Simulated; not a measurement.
# YSi2Pt2, PBEsol: a self-consistent calculation at fixed positions

Program: an electronic-structure code (development build), plane waves with its own PAW datasets. The cell is strained, with displaced atoms. It was generated, and needn't be a real material.

## Input

Lengths are in Å, energies in eV and positions fractional. Keys for the starting density, mixing and convergence are left out.

```yaml
crystal:
  lattice:
    - [-0.021047, 4.15095, 0.01319]
    - [4.160245, -0.021047, 0.058396]
    - [2.00073, 2.049397, -4.909871]
  atoms:
    - { symbol: "Y", position: [0.037482, 0.964517, 0.994747] }
    - { symbol: Si, position: [0.384091, 0.391941, 0.248371] }
    - { symbol: Si, position: [0.662965, 0.587088, 0.730361] }
    - { symbol: Pt, position: [0.764202, 0.362374, 0.474384] }
    - { symbol: Pt, position: [0.304717, 0.746475, 0.491046] }
kpoints:
  mp_grid: { grid: [5, 5, 4], shift: [0.0, 0.0, 0.5] }
magnetization:
  spin_polarized: false
scf:
  occupations: { method: fermi_dirac }
  lower_state_search: "off"
hamiltonian:
  pseudopotentials: { kind: paw }
  xc: pbesol
basis:
  ecutwfc: 420
```

## Result

- Free energy: -29807.9930 eV per cell, -5961.5986 eV per atom (its zero depends on the PAW datasets)
- Energy extrapolated to zero smearing: -29807.9536 eV per cell
- Valence electrons: 55
- k-points at the start of the run: 50
- Spin: not polarised

Electrons near each atom are the smooth valence density's integral over a sphere (radii in Å: Y 1.40, Si 1.40, Pt 1.40). The spheres may overlap, only waves up to 11 Å⁻¹ are summed, and the values aren't ionic charges.

| Atom | Electrons |
|---|---|
| Y 1 | 8.88 |
| Si 2 | 4.00 |
| Si 3 | 4.92 |
| Pt 4 | 17.76 |
| Pt 5 | 17.47 |

Long-wave Fourier components of the smooth valence density, as its integral over the cell times exp(-iG·r), in electrons:

| h k l | d, Å | Re | Im |
|---|---|---|---|
| 0 0 1 | 4.944 | -21.6 | -2.95 |
| 0 1 0 | 3.873 | -5.36 | 4.50 |
| 1 0 0 | 3.836 | 0.90 | -0.50 |
| 1 0 1 | 3.818 | 8.49 | -1.64 |
| 0 1 1 | 3.796 | 12.3 | -0.42 |
| 1 -1 0 | 2.953 | -12.2 | -5.12 |
| 1 1 1 | 2.923 | -11.7 | 9.25 |
| 0 1 -1 | 2.619 | 12.0 | -2.45 |
| 1 0 -1 | 2.590 | 6.49 | -1.85 |
| 1 0 2 | 2.573 | 0.89 | -0.69 |
| 1 -1 1 | 2.552 | 19.2 | 1.88 |
| 0 1 2 | 2.549 | 0.37 | 2.03 |
| 1 1 0 | 2.543 | 19.2 | -9.47 |
| 1 -1 -1 | 2.518 | 19.5 | -1.50 |

This state isn't known to be the ground state.
